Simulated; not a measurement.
# F2, r2SCAN: a self-consistent calculation at fixed positions

Program: an electronic-structure code (development build), plane waves with its own PAW datasets. The cell is a known structure type with other elements put in, at an estimated volume. It was generated, and needn't be a real material.

## Input

Lengths are in Å, energies in eV and positions fractional. Keys for the starting density, mixing and convergence are left out.

```yaml
crystal:
  lattice:
    - [0.0, 2.056361, 2.056361]
    - [2.056361, 0.0, 2.056361]
    - [2.056361, 2.056361, 0.0]
  atoms:
    - { symbol: F, position: [0.0, 0.0, 0.0] }
    - { symbol: F, position: [0.25, 0.25, 0.25] }
kpoints:
  mp_grid: { grid: [7, 7, 7], shift: [0.0, 0.0, 0.0] }
magnetization:
  spin_polarized: false
scf:
  occupations: { method: cold, width: 0.2197 }
  lower_state_search: "off"
hamiltonian:
  pseudopotentials: { kind: paw }
  xc: r2scan
basis:
  ecutwfc: 500
```

## Result

- Free energy: -1610.0709 eV per cell, -805.0355 eV per atom (its zero depends on the PAW datasets)
- Energy extrapolated to zero smearing: -1610.0665 eV per cell
- Valence electrons: 14
- k-points at the start of the run: 20
- Spin: not polarised

Electrons near each atom are the smooth valence density's integral over a sphere (radii in Å: F 0.96). The spheres may overlap, only waves up to 11 Å⁻¹ are summed, and the values aren't ionic charges.

| Atom | Electrons |
|---|---|
| F 1 | 6.50 |
| F 2 | 6.50 |

Long-wave Fourier components of the smooth valence density, as its integral over the cell times exp(-iG·r), in electrons:

| h k l | d, Å | Re | Im |
|---|---|---|---|
| 0 0 1 | 2.374 | 4.54 | -4.54 |
| 0 1 0 | 2.374 | 4.54 | -4.54 |
| 1 0 0 | 2.374 | 4.54 | -4.54 |
| 1 1 1 | 2.374 | 4.54 | 4.54 |
| 0 1 -1 | 1.454 | 5.00 | 0.00 |
| 1 0 -1 | 1.454 | 5.00 | 0.00 |
| 1 1 2 | 1.454 | 5.00 | 0.00 |
| 1 2 1 | 1.454 | 5.00 | 0.00 |
| 1 -1 0 | 1.454 | 5.00 | 0.00 |
| 2 1 1 | 1.454 | 5.00 | 0.00 |
| 1 1 -1 | 1.240 | 1.82 | -1.82 |
| 1 2 0 | 1.240 | 1.82 | 1.82 |
| 2 1 0 | 1.240 | 1.82 | 1.82 |
| 2 2 1 | 1.240 | 1.82 | -1.82 |

This state isn't known to be the ground state.
